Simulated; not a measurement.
# Ag2Cl2, PBE: a self-consistent calculation at fixed positions

Program: an electronic-structure code (development build), plane waves with its own PAW datasets. The cell is strained, with displaced atoms. It was generated, and needn't be a real material.

## Input

Lengths are in Å, energies in eV and positions fractional. Keys for the starting density, mixing and convergence are left out.

```yaml
crystal:
  lattice:
    - [-2.721724, -0.011629, 2.688425]
    - [2.695995, 0.020342, 2.662695]
    - [0.031971, 5.444715, 0.008712]
  atoms:
    - { symbol: Ag, position: [0.055893, 0.039028, 0.99786] }
    - { symbol: Ag, position: [0.512167, 0.491962, 0.528969] }
    - { symbol: Cl, position: [0.024897, 0.029694, 0.512351] }
    - { symbol: Cl, position: [0.479934, 0.429557, 0.979847] }
kpoints:
  mp_grid: { grid: [5, 5, 4], shift: [0.0, 0.0, 0.0] }
magnetization:
  spin_polarized: false
scf:
  occupations: { method: fermi_dirac, width: 0.0313 }
  lower_state_search: "off"
hamiltonian:
  pseudopotentials: { kind: paw }
  xc: pbe
basis:
  ecutwfc: 420
```

## Result

- Free energy: -17340.8502 eV per cell, -4335.2126 eV per atom (its zero depends on the PAW datasets)
- Energy extrapolated to zero smearing: -17340.8502 eV per cell
- Valence electrons: 52
- k-points at the start of the run: 51
- Spin: not polarised

Electrons near each atom are the smooth valence density's integral over a sphere (radii in Å: Ag 1.40, Cl 1.28). The spheres may overlap, only waves up to 11 Å⁻¹ are summed, and the values aren't ionic charges.

| Atom | Electrons |
|---|---|
| Ag 1 | 18.14 |
| Ag 2 | 17.98 |
| Cl 3 | 6.26 |
| Cl 4 | 6.41 |

Long-wave Fourier components of the smooth valence density, as its integral over the cell times exp(-iG·r), in electrons:

| h k l | d, Å | Re | Im |
|---|---|---|---|
| 0 0 1 | 5.444 | 0.23 | 4.38 |
| 1 0 0 | 3.825 | -0.88 | -5.22 |
| 0 1 0 | 3.789 | -0.06 | -7.08 |
| 1 0 -1 | 3.139 | 17.7 | -3.00 |
| 0 1 1 | 3.125 | 18.9 | -5.75 |
| 1 0 1 | 3.121 | 17.7 | -7.73 |
| 0 1 -1 | 3.095 | 18.0 | -1.08 |
| 0 0 2 | 2.722 | 28.6 | -3.60 |
| 1 -1 0 | 2.709 | 29.1 | -3.56 |
| 1 1 0 | 2.675 | 26.4 | -6.26 |
| 1 -1 -1 | 2.437 | -0.30 | -3.15 |
| 1 -1 1 | 2.414 | 0.40 | 1.92 |
| 1 1 1 | 2.404 | -1.86 | -1.19 |
| 1 1 -1 | 2.398 | -1.90 | -6.08 |

This state isn't known to be the ground state.
